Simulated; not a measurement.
# Y2Ag2O3, r2SCAN: a self-consistent calculation at fixed positions

Program: an electronic-structure code (development build), plane waves with its own PAW datasets. The cell is a crystal's, with a point defect. It was generated, and needn't be a real material.

## Input

Lengths are in Å, energies in eV and positions fractional. Keys for the starting density, mixing and convergence are left out.

```yaml
crystal:
  lattice:
    - [3.457093, 0.1692, -0.086502]
    - [-1.582014, 2.975147, 0.017498]
    - [-0.305968, -0.105182, 12.536746]
  atoms:
    - { symbol: "Y", position: [0.009801, 0.058974, 0.983802] }
    - { symbol: "Y", position: [0.978487, 0.004776, 0.498106] }
    - { symbol: Ag, position: [0.374552, 0.714702, 0.257731] }
    - { symbol: Ag, position: [0.733691, 0.399752, 0.739091] }
    - { symbol: O, position: [0.33588, 0.667187, 0.077421] }
    - { symbol: O, position: [0.666268, 0.349125, 0.588706] }
    - { symbol: O, position: [0.702259, 0.35214, 0.909477] }
kpoints:
  mp_grid: { grid: [6, 6, 2], shift: [0.5, 0.0, 0.5] }
magnetization:
  spin_polarized: false
scf:
  occupations: { method: fermi_dirac, width: 0.1402 }
  lower_state_search: "off"
hamiltonian:
  pseudopotentials: { kind: paw }
  xc: r2scan
basis:
  ecutwfc: 500
```

## Result

- Free energy: -24638.1099 eV per cell, -3519.7300 eV per atom (its zero depends on the PAW datasets)
- Energy extrapolated to zero smearing: -24638.0604 eV per cell
- Valence electrons: 78
- k-points at the start of the run: 36
- Spin: not polarised

Electrons near each atom are the smooth valence density's integral over a sphere (radii in Å: Y 1.40, Ag 1.40, O 0.95). The spheres may overlap, only waves up to 11 Å⁻¹ are summed, and the values aren't ionic charges.

| Atom | Electrons |
|---|---|
| Y 1 | 9.25 |
| Y 2 | 8.84 |
| Ag 3 | 17.85 |
| Ag 4 | 18.27 |
| O 5 | 5.68 |
| O 6 | 5.78 |
| O 7 | 5.80 |

Long-wave Fourier components of the smooth valence density, as its integral over the cell times exp(-iG·r), in electrons:

| h k l | d, Å | Re | Im |
|---|---|---|---|
| 0 0 1 | 12.524 | 3.07 | 4.36 |
| 0 0 2 | 6.262 | -8.30 | -3.24 |
| 0 0 3 | 4.175 | 5.63 | 7.12 |
| 0 0 4 | 3.131 | 28.3 | -1.11 |
| 1 0 0 | 3.129 | -5.83 | 8.48 |
| 1 0 -1 | 3.072 | 27.6 | -12.0 |
| 0 1 0 | 3.049 | -10.6 | -0.47 |
| 1 0 1 | 3.000 | -28.3 | 2.79 |
| 0 1 -1 | 2.971 | -27.0 | 10.3 |
| 0 1 1 | 2.953 | 23.9 | -6.97 |
| 1 -1 0 | 2.881 | -9.69 | -1.54 |
| 1 0 -2 | 2.857 | 17.7 | -4.79 |
| 1 -1 -1 | 2.829 | -28.1 | 5.05 |
| 1 -1 1 | 2.787 | 24.0 | 4.08 |

This state isn't known to be the ground state.
